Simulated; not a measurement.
# BaInRb2S4, r2SCAN: a self-consistent calculation at fixed positions

Program: an electronic-structure code (development build), plane waves with its own PAW datasets. The cell is a known structure type with other elements put in, at an estimated volume. It was generated, and needn't be a real material.

## Input

Lengths are in Å, energies in eV and positions fractional. Keys for the starting density, mixing and convergence are left out.

```yaml
crystal:
  lattice:
    - [-3.821634, 4.352491, 3.675246]
    - [3.821634, -4.352491, 3.675246]
    - [3.821634, 4.352491, -3.675246]
  atoms:
    - { symbol: Ba, position: [0.0, 0.0, 0.0] }
    - { symbol: In, position: [0.5, 0.0, 0.5] }
    - { symbol: Rb, position: [0.2041, 0.5, 0.7041] }
    - { symbol: Rb, position: [0.7959, 0.5, 0.2959] }
    - { symbol: S, position: [0.5335, 0.3959, 0.5262] }
    - { symbol: S, position: [0.8697, 0.0073, 0.4738] }
    - { symbol: S, position: [0.4665, 0.9927, 0.8624] }
    - { symbol: S, position: [0.1303, 0.6041, 0.1376] }
kpoints:
  mp_grid: { grid: [3, 4, 3], shift: [0.5, 0.5, 0.0] }
magnetization:
  spin_polarized: false
scf:
  occupations: { method: fermi_dirac }
  lower_state_search: "off"
hamiltonian:
  pseudopotentials: { kind: paw }
  xc: r2scan
basis:
  ecutwfc: 500
```

## Result

- Free energy: -21762.9389 eV per cell, -2720.3674 eV per atom (its zero depends on the PAW datasets)
- Energy extrapolated to zero smearing: -21762.8481 eV per cell
- Valence electrons: 65
- k-points at the start of the run: 18
- Spin: not polarised

Electrons near each atom are the smooth valence density's integral over a sphere (radii in Å: Ba 1.40, In 1.40, Rb 1.40, S 1.32). The spheres may overlap, only waves up to 11 Å⁻¹ are summed, and the values aren't ionic charges.

| Atom | Electrons |
|---|---|
| Ba 1 | 7.25 |
| In 2 | 11.36 |
| Rb 3 | 7.62 |
| Rb 4 | 7.62 |
| S 5 | 5.29 |
| S 6 | 5.29 |
| S 7 | 5.29 |
| S 8 | 5.29 |

Long-wave Fourier components of the smooth valence density, as its integral over the cell times exp(-iG·r), in electrons:

| h k l | d, Å | Re | Im |
|---|---|---|---|
| 0 0 1 | 5.744 | -11.2 | 0.00 |
| 1 -1 0 | 5.744 | -11.2 | 0.00 |
| 0 1 -1 | 5.616 | -2.86 | 0.00 |
| 1 0 0 | 5.616 | -2.86 | 0.00 |
| 0 1 0 | 5.298 | 5.58 | 0.00 |
| 1 0 -1 | 5.298 | 5.58 | 0.00 |
| 1 -1 1 | 4.353 | -3.65 | 0.00 |
| 1 -1 -1 | 3.822 | 13.0 | 0.00 |
| 1 1 -1 | 3.675 | 11.9 | 0.00 |
| 0 1 -2 | 3.363 | 19.6 | -9.86 |
| 1 0 1 | 3.363 | 19.6 | -9.86 |
| 1 -2 1 | 3.363 | 19.6 | -9.86 |
| 2 -1 0 | 3.363 | 19.6 | 9.86 |
| 2 -1 -1 | 3.159 | -0.20 | -6.30 |

This state isn't known to be the ground state.
